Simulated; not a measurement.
# Se2CrK, a composed functional +U: a self-consistent calculation at fixed positions

Program: an electronic-structure code (development build), plane waves with its own PAW datasets. The cell is a slab in vacuum. It was generated, and needn't be a real material.

## Input

Lengths are in Å, energies in eV and positions fractional. Keys for the starting density, mixing and convergence are left out.

```yaml
crystal:
  lattice:
    - [3.805582, 0.0, 0.0]
    - [-1.88371, 3.286255, 0.0]
    - [0.0, 0.0, 15.232112]
  atoms:
    - { symbol: Se, position: [0.019464, 0.574942, 0.25919] }
    - { symbol: Se, position: [0.233047, 0.198784, 0.086584] }
    - { symbol: Cr, position: [0.613392, 0.849021, 0.161033] }
    - { symbol: K, position: [0.253747, 0.146164, 0.394598] }
kpoints:
  mp_grid: { grid: [5, 6, 1], shift: [0.5, 0.0, 0.0] }
magnetization:
  spin_polarized: false
scf:
  occupations: { method: fermi_dirac }
  lower_state_search: "off"
hamiltonian:
  pseudopotentials: { kind: paw }
  xc: { exchange: { pbe: 0.75, b88: 0.25 }, correlation: lyp }
  hubbard:
    projectors: all-electron-ortho-atomic
    sites: [{ species: Cr, l: d, u_eff: 2.55 }]
basis:
  ecutwfc: 420
```

## Result

- Free energy: -15861.4996 eV per cell, -3965.3749 eV per atom (its zero depends on the PAW datasets)
- Energy extrapolated to zero smearing: -15861.4294 eV per cell
- Valence electrons: 55
- k-points at the start of the run: 16
- Spin: not polarised

Electrons near each atom are the smooth valence density's integral over a sphere (radii in Å: Se 1.40, Cr 1.40, K 1.40). The spheres may overlap, only waves up to 11 Å⁻¹ are summed, and the values aren't ionic charges.

| Atom | Electrons |
|---|---|
| Se 1 | 15.15 |
| Se 2 | 15.12 |
| Cr 3 | 13.31 |
| K 4 | 7.92 |

Eigenvalues of the Hubbard occupation matrices (for one spin):

- Cr 3 3d: 0.15 0.36 0.38 0.69 0.90

Long-wave Fourier components of the smooth valence density, as its integral over the cell times exp(-iG·r), in electrons:

| h k l | d, Å | Re | Im |
|---|---|---|---|
| 0 0 1 | 15.232 | 13.1 | -40.8 |
| 0 0 2 | 7.616 | -11.8 | -15.4 |
| 0 0 3 | 5.077 | -7.28 | -7.70 |
| 0 0 4 | 3.808 | -6.88 | -1.89 |
| 1 0 0 | 3.302 | 5.16 | -11.9 |
| 0 1 0 | 3.286 | 2.36 | -2.01 |
| 1 -1 0 | 3.285 | 5.53 | -0.04 |
| 1 0 1 | 3.227 | -8.64 | -7.62 |
| 1 0 -1 | 3.227 | 1.70 | 3.66 |
| 0 1 1 | 3.212 | 7.83 | -0.47 |
| 0 1 -1 | 3.212 | 0.46 | -3.48 |
| 1 -1 1 | 3.211 | 8.32 | 7.59 |
| 1 -1 -1 | 3.211 | 6.35 | 4.30 |
| 0 0 5 | 3.046 | -5.00 | -5.19 |

A later search on this cell and these settings reached a lower state, so the state above isn't the ground state.
